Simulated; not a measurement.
# HoClO4Nb2, a composed functional: a self-consistent calculation at fixed positions

Program: an electronic-structure code (development build), plane waves with its own PAW datasets. The cell is a known structure type with other elements put in, then strained and with its atoms displaced. It was generated, and needn't be a real material.

## Input

Lengths are in Å, energies in eV and positions fractional. Keys for the starting density, mixing and convergence are left out.

```yaml
crystal:
  lattice:
    - [3.515909, 0.051135, 0.049401]
    - [0.051135, 3.61839, 0.004186]
    - [0.114028, 0.009663, 7.511871]
  atoms:
    - { symbol: Ho, position: [0.994689, 0.99709, 0.995527] }
    - { symbol: Cl, position: [0.997063, 0.999196, 0.500255] }
    - { symbol: O, position: [0.491163, 0.012288, 0.848751] }
    - { symbol: O, position: [0.985153, 0.500676, 0.848807] }
    - { symbol: O, position: [0.506351, 0.001072, 0.146007] }
    - { symbol: O, position: [0.011268, 0.494021, 0.155006] }
    - { symbol: Nb, position: [0.498462, 0.497396, 0.71668] }
    - { symbol: Nb, position: [0.505777, 0.495668, 0.292125] }
kpoints:
  mp_grid: { grid: [5, 5, 3], shift: [0.5, 0.0, 0.5] }
magnetization:
  spin_polarized: false
scf:
  occupations: { method: gaussian, width: 0.1983 }
  lower_state_search: standard
hamiltonian:
  pseudopotentials: { kind: paw }
  xc: { exchange: r2scan, correlation: pbesol }
basis:
  ecutwfc: 500
```

## Result

- Free energy: -23853.9123 eV per cell, -2981.7390 eV per atom (its zero depends on the PAW datasets)
- Energy extrapolated to zero smearing: -23853.8219 eV per cell
- Valence electrons: 78
- k-points at the start of the run: 38
- Spin: not polarised

Electrons near each atom are the smooth valence density's integral over a sphere (radii in Å: Ho 1.40, Cl 1.28, O 0.95, Nb 1.40). The spheres may overlap, only waves up to 11 Å⁻¹ are summed, and the values aren't ionic charges.

| Atom | Electrons |
|---|---|
| Ho 1 | 19.93 |
| Cl 2 | 6.31 |
| O 3 | 5.96 |
| O 4 | 5.96 |
| O 5 | 5.92 |
| O 6 | 5.91 |
| Nb 7 | 11.65 |
| Nb 8 | 11.49 |

Long-wave Fourier components of the smooth valence density, as its integral over the cell times exp(-iG·r), in electrons:

| h k l | d, Å | Re | Im |
|---|---|---|---|
| 0 0 1 | 7.510 | 21.1 | 0.72 |
| 0 0 2 | 3.755 | -1.04 | 1.63 |
| 0 1 0 | 3.617 | 3.48 | -0.64 |
| 1 0 0 | 3.514 | 3.46 | 0.82 |
| 0 1 1 | 3.261 | 14.3 | 0.45 |
| 0 1 -1 | 3.257 | 14.2 | -0.44 |
| 1 0 1 | 3.219 | 13.7 | 0.51 |
| 1 0 -1 | 3.147 | 13.5 | 0.24 |
| 0 1 2 | 2.607 | 25.6 | 0.58 |
| 1 0 2 | 2.604 | 24.2 | 0.63 |
| 0 1 -2 | 2.603 | 25.3 | 0.65 |
| 1 1 0 | 2.557 | 9.86 | 0.84 |
| 1 0 -2 | 2.529 | 24.1 | 0.05 |
| 0 0 3 | 2.503 | 0.69 | 0.36 |

This state isn't known to be the ground state.
